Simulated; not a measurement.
# BiEr2Sb2, revPBE: a self-consistent calculation at fixed positions

Program: an electronic-structure code (development build), plane waves with its own PAW datasets. The cell is a known structure type with other elements put in, at an estimated volume. It was generated, and needn't be a real material.

## Input

Lengths are in Å, energies in eV and positions fractional. Keys for the starting density, mixing and convergence are left out.

```yaml
crystal:
  lattice:
    - [-2.261913, 3.620776, 4.662671]
    - [4.523827, 0.0, 0.0]
    - [2.261913, 3.620776, -4.662671]
  atoms:
    - { symbol: Bi, position: [0.0, 0.0, 0.0] }
    - { symbol: Er, position: [0.72021, 0.22021, 0.27979] }
    - { symbol: Er, position: [0.27979, 0.77979, 0.72021] }
    - { symbol: Sb, position: [0.7016, 0.5, 0.7016] }
    - { symbol: Sb, position: [0.2984, 0.5, 0.2984] }
kpoints:
  mp_grid: { grid: [3, 5, 3], shift: [0.5, 0.5, 0.5] }
magnetization:
  spin_polarized: false
scf:
  occupations: { method: fermi_dirac, width: 0.1063 }
  lower_state_search: "off"
hamiltonian:
  pseudopotentials: { kind: paw }
  xc: revpbe
basis:
  ecutwfc: 420
```

## Result

- Free energy: -49581.4394 eV per cell, -9916.2879 eV per atom (its zero depends on the PAW datasets)
- Energy extrapolated to zero smearing: -49580.8315 eV per cell
- Valence electrons: 89
- k-points at the start of the run: 16
- Spin: not polarised

Electrons near each atom are the smooth valence density's integral over a sphere (radii in Å: Bi 1.40, Er 1.40, Sb 1.40). The spheres may overlap, only waves up to 11 Å⁻¹ are summed, and the values aren't ionic charges.

| Atom | Electrons |
|---|---|
| Bi 1 | 12.86 |
| Er 2 | 19.92 |
| Er 3 | 19.92 |
| Sb 4 | 13.16 |
| Sb 5 | 13.16 |

Long-wave Fourier components of the smooth valence density, as its integral over the cell times exp(-iG·r), in electrons:

| h k l | d, Å | Re | Im |
|---|---|---|---|
| 0 0 1 | 5.720 | -2.43 | 0.00 |
| 1 0 0 | 5.720 | -2.43 | 0.00 |
| 1 0 -1 | 4.663 | 1.22 | 0.00 |
| 0 1 0 | 4.070 | -5.33 | 0.00 |
| 1 -1 -1 | 4.070 | -5.33 | 0.00 |
| 0 1 1 | 3.837 | -17.0 | 0.00 |
| 1 -1 0 | 3.837 | -17.0 | 0.00 |
| 1 0 1 | 3.621 | 25.0 | 0.00 |
| 0 1 -1 | 2.963 | 39.9 | 0.00 |
| 1 1 0 | 2.963 | 39.9 | 0.00 |
| 1 -1 -2 | 2.963 | 39.9 | 0.00 |
| 2 -1 -1 | 2.963 | 39.9 | 0.00 |
| 0 0 2 | 2.860 | -32.8 | 0.00 |
| 2 0 0 | 2.860 | -32.8 | 0.00 |

This state isn't known to be the ground state.
